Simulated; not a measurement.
# Ta4CSn7, r2SCAN with spin-orbit coupling: a self-consistent calculation at fixed positions

Program: an electronic-structure code (development build), plane waves with its own PAW datasets. The cell is a crystal's, with a point defect. It was generated, and needn't be a real material.

## Input

Lengths are in Å, energies in eV and positions fractional. Keys for the starting density, mixing and convergence are left out.

```yaml
crystal:
  lattice:
    - [-0.064963, 5.568998, -0.056813]
    - [-0.020452, -2.881292, 9.441304]
    - [4.796743, 2.727933, -0.05546]
  atoms:
    - { symbol: Ta, position: [0.12347, 0.255091, 0.995843] }
    - { symbol: Ta, position: [0.909297, 0.734275, 0.961293] }
    - { symbol: Ta, position: [0.088744, 0.237839, 0.529957] }
    - { symbol: Ta, position: [0.40086, 0.740833, 0.44826] }
    - { symbol: C, position: [0.892176, 0.009526, 0.323732] }
    - { symbol: Sn, position: [0.138836, 0.979338, 0.692172] }
    - { symbol: Sn, position: [0.441286, 0.501505, 0.178756] }
    - { symbol: Sn, position: [0.061529, 0.504993, 0.855073] }
    - { symbol: Sn, position: [0.408634, 0.842434, 0.98728] }
    - { symbol: Sn, position: [0.583632, 0.175984, 0.03396] }
    - { symbol: Sn, position: [0.845834, 0.662737, 0.486547] }
    - { symbol: Sn, position: [0.621274, 0.318046, 0.496202] }
kpoints:
  mp_grid: { grid: [4, 2, 4], shift: [0.5, 0.0, 0.5] }
magnetization:
  noncollinear: true
  spin_orbit: true
scf:
  occupations: { method: fermi_dirac }
hamiltonian:
  pseudopotentials: { kind: paw_fr }
  xc: r2scan
basis:
  ecutwfc: 500
```

## Result

- Free energy: -82125.1562 eV per cell, -6843.7630 eV per atom (its zero depends on the PAW datasets)
- Energy extrapolated to zero smearing: -82125.0705 eV per cell
- Valence electrons: 154
- k-points at the start of the run: 16
- Spin: spinor wavefunctions, with every site's spin moment under 0.01 μB

Electrons near each atom are the smooth valence density's integral over a sphere (radii in Å: Ta 1.40, C 1.06, Sn 1.40). The spheres may overlap, only waves up to 11 Å⁻¹ are summed, and the values aren't ionic charges.

| Atom | Electrons |
|---|---|
| Ta 1 | 11.31 |
| Ta 2 | 11.51 |
| Ta 3 | 11.28 |
| Ta 4 | 11.31 |
| C 5 | 3.13 |
| Sn 6 | 12.30 |
| Sn 7 | 12.49 |
| Sn 8 | 12.49 |
| Sn 9 | 12.34 |
| Sn 10 | 12.43 |
| Sn 11 | 12.39 |
| Sn 12 | 12.45 |

Long-wave Fourier components of the smooth valence density, as its integral over the cell times exp(-iG·r), in electrons:

| h k l | d, Å | Re | Im |
|---|---|---|---|
| 0 1 0 | 9.411 | -9.95 | 0.49 |
| 0 0 1 | 4.828 | 6.39 | 4.82 |
| 1 -1 0 | 4.731 | 1.39 | -6.54 |
| 0 2 0 | 4.705 | -25.7 | -2.58 |
| 1 0 0 | 4.703 | 4.48 | -10.6 |
| 1 -1 1 | 4.654 | -3.14 | -0.51 |
| 1 0 1 | 4.602 | 5.62 | 17.8 |
| 0 1 -1 | 4.316 | 3.75 | -8.12 |
| 0 1 1 | 4.276 | 1.66 | 8.20 |
| 1 -2 0 | 3.872 | -7.44 | 0.55 |
| 1 -2 1 | 3.843 | -8.62 | 2.10 |
| 1 1 0 | 3.826 | -0.36 | -6.44 |
| 1 1 1 | 3.757 | -7.68 | 1.11 |
| 0 2 -1 | 3.389 | 10.6 | -2.82 |

This state isn't known to be the ground state.
